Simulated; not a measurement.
# C3Mo2Nd2, PBE: a self-consistent calculation at fixed positions

Program: an electronic-structure code (development build), plane waves with its own PAW datasets. The cell is a known structure type with other elements put in, at an estimated volume. It was generated, and needn't be a real material.

## Input

Lengths are in Å, energies in eV and positions fractional. Keys for the starting density, mixing and convergence are left out.

```yaml
crystal:
  lattice:
    - [0.0, 3.373564, 0.0]
    - [5.901171, -1.686782, 0.0]
    - [2.117777, 0.0, -5.348068]
  atoms:
    - { symbol: C, position: [0.7501, 0.5002, 0.7278] }
    - { symbol: C, position: [0.2499, 0.4998, 0.2722] }
    - { symbol: C, position: [0.0, 0.0, 0.0] }
    - { symbol: Mo, position: [0.1511, 0.3022, 0.6689] }
    - { symbol: Mo, position: [0.8489, 0.6978, 0.3311] }
    - { symbol: Nd, position: [0.3902, 0.7804, 0.8301] }
    - { symbol: Nd, position: [0.6098, 0.2196, 0.1699] }
kpoints:
  mp_grid: { grid: [6, 4, 4], shift: [0.0, 0.0, 0.0] }
magnetization:
  spin_polarized: false
scf:
  occupations: { method: fermi_dirac }
  lower_state_search: "off"
hamiltonian:
  pseudopotentials: { kind: paw }
  xc: pbe
basis:
  ecutwfc: 420
```

## Result

- Free energy: -25325.8779 eV per cell, -3617.9826 eV per atom (its zero depends on the PAW datasets)
- Energy extrapolated to zero smearing: -25325.4213 eV per cell
- Valence electrons: 68
- k-points at the start of the run: 52
- Spin: not polarised

Electrons near each atom are the smooth valence density's integral over a sphere (radii in Å: C 1.06, Mo 1.40, Nd 1.40). The spheres may overlap, only waves up to 11 Å⁻¹ are summed, and the values aren't ionic charges.

| Atom | Electrons |
|---|---|
| C 1 | 3.86 |
| C 2 | 3.86 |
| C 3 | 3.89 |
| Mo 4 | 12.93 |
| Mo 5 | 12.93 |
| Nd 6 | 11.70 |
| Nd 7 | 11.70 |

Long-wave Fourier components of the smooth valence density, as its integral over the cell times exp(-iG·r), in electrons:

| h k l | d, Å | Re | Im |
|---|---|---|---|
| 0 1 0 | 5.487 | -6.75 | 0.00 |
| 0 0 1 | 5.348 | 1.81 | 0.00 |
| 0 1 1 | 4.817 | 10.1 | 0.00 |
| 0 1 -1 | 3.274 | 5.93 | 0.00 |
| 1 0 0 | 3.225 | 1.27 | 0.00 |
| 1 -1 0 | 3.225 | 1.27 | 0.00 |
| 0 2 1 | 2.915 | -10.2 | 0.00 |
| 1 0 1 | 2.904 | 6.35 | 0.00 |
| 1 -1 -1 | 2.904 | 6.35 | 0.00 |
| 0 1 2 | 2.853 | -13.9 | 0.00 |
| 0 2 0 | 2.743 | -15.2 | 0.00 |
| 0 0 2 | 2.674 | -14.8 | 0.00 |
| 1 0 -1 | 2.638 | -17.2 | 0.00 |
| 1 -1 1 | 2.638 | -17.2 | 0.00 |

This state isn't known to be the ground state.
